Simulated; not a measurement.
# Ir3FeDy, r2SCAN0: a self-consistent calculation at fixed positions

Program: an electronic-structure code (development build), plane waves with its own PAW datasets. The cell is a known structure type with other elements put in, at an estimated volume. It was generated, and needn't be a real material.

## Input

Lengths are in Å, energies in eV and positions fractional. Keys for the starting density, mixing and convergence are left out.

```yaml
crystal:
  lattice:
    - [4.11029364, 0.0, 0.0]
    - [0.0, 4.11029364, 0.0]
    - [0.0, 0.0, 4.11029364]
  atoms:
    - { symbol: Ir, position: [0.5, 0.5, 0.0], spin: 1.0 }
    - { symbol: Ir, position: [0.0, 0.5, 0.5], spin: 1.0 }
    - { symbol: Ir, position: [0.5, 0.0, 0.5], spin: 1.0 }
    - { symbol: Fe, position: [0.5, 0.5, 0.5], spin: 4.0 }
    - { symbol: Dy, position: [0.0, 0.0, 0.0], spin: 5.0 }
kpoints:
  mp_grid: { grid: [3, 3, 3], shift: [0, 0, 0] }
magnetization:
  spin_polarized: true
scf:
  occupations: { method: gaussian, width: 0.1084 }
hamiltonian:
  pseudopotentials: { kind: paw }
  xc: r2scan0
basis:
  ecutwfc: 500
```

## Result

The hybrid ran on the mesh above. Its free energy and density were then corrected to a 5×5×5 mesh, by adding the change that an r2SCAN run showed between the two meshes.

- Free energy: -50926.7292 eV per cell, -10185.3458 eV per atom (its zero depends on the PAW datasets)
- Valence electrons: 87
- Spin: collinear
- Total spin moment of the cell: about 10.4 μB

Electrons near each atom are the smooth valence density's integral over a sphere (radii in Å: Ir 1.40, Fe 1.40, Dy 1.40). The spheres may overlap, only waves up to 11 Å⁻¹ are summed, and the values aren't ionic charges. The spin moments are the program's own, from other spheres that don't overlap.

| Atom | Electrons | Spin moment, μB |
|---|---|---|
| Ir 1 | 16.83 | 0.52 |
| Ir 2 | 16.82 | 0.52 |
| Ir 3 | 16.83 | 0.52 |
| Fe 4 | 19.81 | 3.06 |
| Dy 5 | 17.95 | 5.08 |

Long-wave Fourier components of the smooth valence density, as its integral over the cell times exp(-iG·r), in electrons:

| h k l | d, Å | Re | Im |
|---|---|---|---|
| 0 0 1 | 4.110 | -10.7 | 0.00 |
| 0 1 0 | 4.110 | -10.7 | 0.00 |
| 1 0 0 | 4.110 | -10.7 | 0.00 |
| 0 1 1 | 2.906 | 13.7 | 0.00 |
| 0 1 -1 | 2.906 | 13.7 | 0.00 |
| 1 0 1 | 2.906 | 13.7 | 0.00 |
| 1 0 -1 | 2.906 | 13.7 | 0.00 |
| 1 1 0 | 2.906 | 13.7 | 0.00 |
| 1 -1 0 | 2.906 | 13.7 | 0.00 |
| 1 1 1 | 2.373 | 23.1 | 0.00 |
| 1 1 -1 | 2.373 | 23.1 | 0.00 |
| 1 -1 1 | 2.373 | 23.1 | 0.00 |
| 1 -1 -1 | 2.373 | 23.1 | 0.00 |
| 0 0 2 | 2.055 | 35.3 | 0.00 |

This state isn't known to be the ground state. A hybrid can settle in a wrong state on a partly filled d or f shell, so these values are doubtful.
